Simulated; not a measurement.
# Cl4N4Ti4, PBE +U: a self-consistent calculation at fixed positions

Program: an electronic-structure code (development build), plane waves with its own PAW datasets. The cell is a crystal's, with a point defect. It was generated, and needn't be a real material.

## Input

Lengths are in Å, energies in eV and positions fractional. Keys for the starting density, mixing and convergence are left out.

```yaml
crystal:
  lattice:
    - [4.035898, 3.389285, -0.022761]
    - [-3.980685, 3.322566, -0.004486]
    - [-0.018111, -0.032629, 8.028809]
  atoms:
    - { symbol: Cl, position: [0.008446, 0.997488, 0.330741] }
    - { symbol: Cl, position: [0.50727, 0.511552, 0.341427] }
    - { symbol: Cl, position: [0.497345, 0.016869, 0.661831] }
    - { symbol: "N", position: [0.998563, 0.506406, 0.6603] }
    - { symbol: "N", position: [0.989761, 0.999897, 0.949894] }
    - { symbol: Cl, position: [0.498809, 0.503961, 0.950569] }
    - { symbol: "N", position: [0.511292, 0.99947, 0.045411] }
    - { symbol: "N", position: [0.993219, 0.502871, 0.045696] }
    - { symbol: Ti, position: [0.250184, 0.245209, 0.091457] }
    - { symbol: Ti, position: [0.749016, 0.752229, 0.095825] }
    - { symbol: Ti, position: [0.759715, 0.260306, 0.898137] }
    - { symbol: Ti, position: [0.247405, 0.745689, 0.898723] }
  symmetry: { detect: false, time_reversal: true }
kpoints:
  mp_grid: { grid: [4, 4, 3], shift: [0.0, 0.0, 0.5] }
magnetization:
  spin_polarized: true
scf:
  occupations: { method: fermi_dirac }
  lower_state_search: "off"
hamiltonian:
  pseudopotentials: { kind: paw }
  xc: pbe
  hubbard:
    projectors: all-electron-ortho-atomic
    sites: [{ species: Ti, l: d, u: 6.9, j: 0.97 }]
total_charge: 2
basis:
  ecutwfc: 420
```

## Result

- Free energy: -15850.4152 eV per cell, -1320.8679 eV per atom (its zero depends on the PAW datasets)
- Energy extrapolated to zero smearing: -15850.3965 eV per cell
- Valence electrons: 94
- k-points at the start of the run: 26
- Spin: collinear
- Total spin moment of the cell: about -2.0 μB

Electrons near each atom are the smooth valence density's integral over a sphere (radii in Å: Cl 1.28, N 1.02, Ti 1.40). The spheres may overlap, only waves up to 11 Å⁻¹ are summed, and the values aren't ionic charges. The spin moments are the program's own, from other spheres that don't overlap.

| Atom | Electrons | Spin moment, μB |
|---|---|---|
| Cl 1 | 6.08 | -0.03 |
| Cl 2 | 6.07 | -0.04 |
| Cl 3 | 6.10 | -0.08 |
| N 4 | 4.07 | -2.27 |
| N 5 | 4.96 | -0.04 |
| Cl 6 | 7.15 | 0.01 |
| N 7 | 4.95 | -0.07 |
| N 8 | 4.99 | -0.06 |
| Ti 9 | 11.28 | 0.03 |
| Ti 10 | 11.52 | 0.01 |
| Ti 11 | 11.41 | 0.06 |
| Ti 12 | 11.40 | 0.62 |

Long-wave Fourier components of the smooth valence density, as its integral over the cell times exp(-iG·r), in electrons:

| h k l | d, Å | Re | Im |
|---|---|---|---|
| 0 0 1 | 8.029 | 42.6 | -0.10 |
| 1 0 0 | 5.188 | -1.61 | 0.60 |
| 0 1 0 | 5.104 | 0.08 | 0.39 |
| 1 0 -1 | 4.376 | 0.38 | 1.37 |
| 1 0 1 | 4.339 | 1.03 | -0.34 |
| 0 1 -1 | 4.314 | -2.00 | 0.13 |
| 0 1 1 | 4.301 | -0.29 | 0.14 |
| 0 0 2 | 4.014 | 17.6 | 2.05 |
| 1 -1 0 | 4.008 | 1.28 | -0.51 |
| 1 -1 -1 | 3.592 | 0.11 | 28.5 |
| 1 -1 1 | 3.579 | 0.65 | -26.7 |
| 1 1 0 | 3.356 | 0.85 | -0.57 |
| 1 0 -2 | 3.189 | -0.44 | -0.56 |
| 1 0 2 | 3.161 | 0.26 | 0.81 |

This state isn't known to be the ground state.
